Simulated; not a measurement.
# Sb2Ca4, PBE with spin-orbit coupling: a self-consistent calculation at fixed positions

Program: an electronic-structure code (development build), plane waves with its own PAW datasets. The cell matches entry 2106328 of the Crystallography Open Database, at 0.977 times its volume per atom.

## Input

Lengths are in Å, energies in eV and positions fractional. Keys for the starting density, mixing and convergence are left out.

```yaml
crystal:
  lattice:
    - [0.0, 4.653104, 0.0]
    - [4.653104, 0.0, 0.0]
    - [2.326552, 2.326552, -8.130531]
  atoms:
    - { symbol: Sb, position: [0.1322, 0.1322, 0.7356] }
    - { symbol: Ca, position: [0.658, 0.658, 0.684] }
    - { symbol: Ca, position: [0.3238, 0.3238, 0.3524] }
    - { symbol: Ca, position: [0.5, 0.0, 0.0] }
    - { symbol: Ca, position: [0.0, 0.5, 0.0] }
    - { symbol: Sb, position: [0.8549, 0.8549, 0.2902] }
kpoints:
  mp_grid: { grid: [4, 4, 3], shift: [0.5, 0.5, 0.0] }
magnetization:
  noncollinear: true
  spin_orbit: true
scf:
  occupations: { method: fermi_dirac }
hamiltonian:
  pseudopotentials: { kind: paw_fr }
  xc: pbe
basis:
  ecutwfc: 420
```

## Result

- Free energy: -20246.4725 eV per cell, -3374.4121 eV per atom (its zero depends on the PAW datasets)
- Energy extrapolated to zero smearing: -20246.4476 eV per cell
- Valence electrons: 70
- k-points at the start of the run: 16
- Spin: spinor wavefunctions, with every site's spin moment under 0.01 μB

Electrons near each atom are the smooth valence density's integral over a sphere (radii in Å: Sb 1.40, Ca 1.40). The spheres may overlap, only waves up to 11 Å⁻¹ are summed, and the values aren't ionic charges.

| Atom | Electrons |
|---|---|
| Sb 1 | 13.29 |
| Ca 2 | 8.42 |
| Ca 3 | 8.39 |
| Ca 4 | 8.53 |
| Ca 5 | 8.53 |
| Sb 6 | 13.22 |

Long-wave Fourier components of the smooth valence density, as the integral over the cell of the density times exp(-iG·r), in electrons:

| h k l | d, Å | Re | Im |
|---|---|---|---|
| 0 0 1 | 8.130 | 4.33 | 1.40 |
| 0 1 0 | 4.474 | 7.62 | 0.20 |
| 0 1 1 | 4.474 | 7.62 | -0.20 |
| 1 0 0 | 4.474 | 7.62 | 0.20 |
| 1 0 1 | 4.474 | 7.62 | -0.20 |
| 0 0 2 | 4.065 | -13.2 | 4.95 |
| 0 1 2 | 3.531 | -5.08 | -0.04 |
| 0 1 -1 | 3.531 | -5.08 | 0.04 |
| 1 0 2 | 3.531 | -5.08 | -0.04 |
| 1 0 -1 | 3.531 | -5.08 | 0.04 |
| 1 1 1 | 3.290 | 19.3 | 0.00 |
| 1 -1 0 | 3.290 | 19.3 | 0.00 |
| 1 1 0 | 3.050 | -20.0 | -0.93 |
| 1 1 2 | 3.050 | -20.0 | 0.93 |

This state isn't known to be the ground state.
